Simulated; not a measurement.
# KAuSn3, a composed functional: a self-consistent calculation at fixed positions

Program: an electronic-structure code (development build), plane waves with its own PAW datasets. The cell is a known structure type with other elements put in, at an estimated volume, with no exact symmetry. It was generated, and needn't be a real material.

## Input

Lengths are in Å, energies in eV and positions fractional. Keys for the starting density, mixing and convergence are left out.

```yaml
crystal:
  lattice:
    - [-0.04415066, 4.9222475, 0.04188295]
    - [4.74692841, -0.04415066, -0.0002543]
    - [2.35167171, 2.3924894, -5.41704763]
  atoms:
    - { symbol: K, position: [0.014826, 0.026305, 0.011199] }
    - { symbol: Au, position: [0.413144, 0.356869, 0.250192] }
    - { symbol: Sn, position: [0.601557, 0.610646, 0.810213] }
    - { symbol: Sn, position: [0.259147, 0.716883, 0.517358] }
    - { symbol: Sn, position: [0.769918, 0.184016, 0.531155] }
kpoints:
  mp_grid: { grid: [4, 4, 4], shift: [0.5, 0.0, 0.0] }
magnetization:
  spin_polarized: false
scf:
  occupations: { method: fermi_dirac, width: 0.1332 }
  lower_state_search: "off"
hamiltonian:
  pseudopotentials: { kind: paw }
  xc: { exchange: slater, correlation: lyp }
basis:
  ecutwfc: 420
```

## Result

- Free energy: -31692.3152 eV per cell, -6338.4630 eV per atom (its zero depends on the PAW datasets)
- Energy extrapolated to zero smearing: -31692.2587 eV per cell
- Valence electrons: 70
- k-points at the start of the run: 32
- Spin: not polarised

Electrons near each atom are the smooth valence density's integral over a sphere (radii in Å: K 1.40, Au 1.40, Sn 1.40). The spheres may overlap, only waves up to 11 Å⁻¹ are summed, and the values aren't ionic charges.

| Atom | Electrons |
|---|---|
| K 1 | 7.87 |
| Au 2 | 18.00 |
| Sn 3 | 12.59 |
| Sn 4 | 12.30 |
| Sn 5 | 12.36 |

Long-wave Fourier components of the smooth valence density, as its integral over the cell times exp(-iG·r), in electrons:

| h k l | d, Å | Re | Im |
|---|---|---|---|
| 0 0 1 | 5.437 | -11.3 | -2.55 |
| 1 0 0 | 4.512 | -14.2 | -2.17 |
| 1 0 1 | 4.455 | -11.9 | 6.63 |
| 0 1 0 | 4.350 | -8.91 | -5.39 |
| 0 1 1 | 4.350 | -15.8 | 2.56 |
| 1 -1 0 | 3.448 | 10.3 | 3.49 |
| 1 1 1 | 3.385 | 8.93 | -5.89 |
| 1 0 -1 | 2.943 | 13.1 | -2.17 |
| 1 -1 -1 | 2.928 | 27.5 | 0.23 |
| 1 -1 1 | 2.896 | 16.5 | -11.2 |
| 1 0 2 | 2.895 | 17.5 | -3.76 |
| 1 1 0 | 2.889 | 23.2 | 5.71 |
| 0 1 -1 | 2.881 | 14.0 | -1.02 |
| 0 1 2 | 2.881 | 12.8 | -0.48 |

This state isn't known to be the ground state.
